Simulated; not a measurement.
# As4Se6, r2SCAN: a self-consistent calculation at fixed positions

Program: an electronic-structure code (development build), plane waves with its own PAW datasets. The cell is a crystal's, with a point defect. It was generated, and needn't be a real material.

## Input

Lengths are in Å, energies in eV and positions fractional. Keys for the starting density, mixing and convergence are left out.

```yaml
crystal:
  lattice:
    - [0.004453, 3.802571, 0.008719]
    - [6.753159, -1.893304, 0.004068]
    - [0.808272, -0.02071, -9.352471]
  atoms:
    - { symbol: As, position: [0.200731, 0.412955, 0.850517] }
    - { symbol: Se, position: [0.770128, 0.585063, 0.14047] }
    - { symbol: As, position: [0.621638, 0.223658, 0.555652] }
    - { symbol: As, position: [0.382996, 0.761216, 0.439232] }
    - { symbol: As, position: [0.028314, 0.069391, 0.714232] }
    - { symbol: Se, position: [0.983687, 0.941902, 0.277132] }
    - { symbol: Se, position: [0.792624, 0.564325, 0.664533] }
    - { symbol: Se, position: [0.200721, 0.433543, 0.339429] }
    - { symbol: Se, position: [0.364126, 0.747082, 0.96827] }
    - { symbol: Se, position: [0.619899, 0.249866, 0.026757] }
kpoints:
  mp_grid: { grid: [5, 3, 2], shift: [0.5, 0.5, 0.5] }
magnetization:
  spin_polarized: false
scf:
  occupations: { method: fermi_dirac }
  lower_state_search: "off"
hamiltonian:
  pseudopotentials: { kind: paw }
  xc: r2scan
total_charge: 2
basis:
  ecutwfc: 500
```

## Result

- Free energy: -52342.5535 eV per cell, -5234.2553 eV per atom (its zero depends on the PAW datasets)
- Energy extrapolated to zero smearing: -52342.4755 eV per cell
- Valence electrons: 154
- k-points at the start of the run: 15
- Spin: not polarised

Electrons near each atom are the smooth valence density's integral over a sphere (radii in Å: As 1.40, Se 1.40). The spheres may overlap, only waves up to 11 Å⁻¹ are summed, and the values aren't ionic charges.

| Atom | Electrons |
|---|---|
| As 1 | 13.74 |
| Se 2 | 14.67 |
| As 3 | 13.75 |
| As 4 | 13.66 |
| As 5 | 13.69 |
| Se 6 | 14.70 |
| Se 7 | 14.81 |
| Se 8 | 14.77 |
| Se 9 | 14.73 |
| Se 10 | 14.76 |

Long-wave Fourier components of the smooth valence density, as its integral over the cell times exp(-iG·r), in electrons:

| h k l | d, Å | Re | Im |
|---|---|---|---|
| 0 0 1 | 9.353 | -0.22 | -1.17 |
| 0 1 0 | 6.731 | -21.9 | -0.27 |
| 0 1 1 | 5.697 | 7.12 | 0.02 |
| 0 1 -1 | 5.256 | -24.0 | 2.01 |
| 0 0 2 | 4.677 | 1.02 | -0.56 |
| 0 1 2 | 4.003 | -10.2 | -0.62 |
| 0 1 -2 | 3.696 | 3.79 | 0.36 |
| 1 0 0 | 3.662 | 1.77 | 0.14 |
| 1 -1 0 | 3.657 | -1.38 | -0.14 |
| 1 -1 -1 | 3.438 | -1.80 | 0.09 |
| 1 0 1 | 3.432 | -7.21 | 0.82 |
| 1 0 -1 | 3.389 | -5.06 | 0.37 |
| 1 -1 1 | 3.374 | -2.92 | -5.11 |
| 0 2 0 | 3.365 | -2.19 | -3.26 |

This state isn't known to be the ground state.
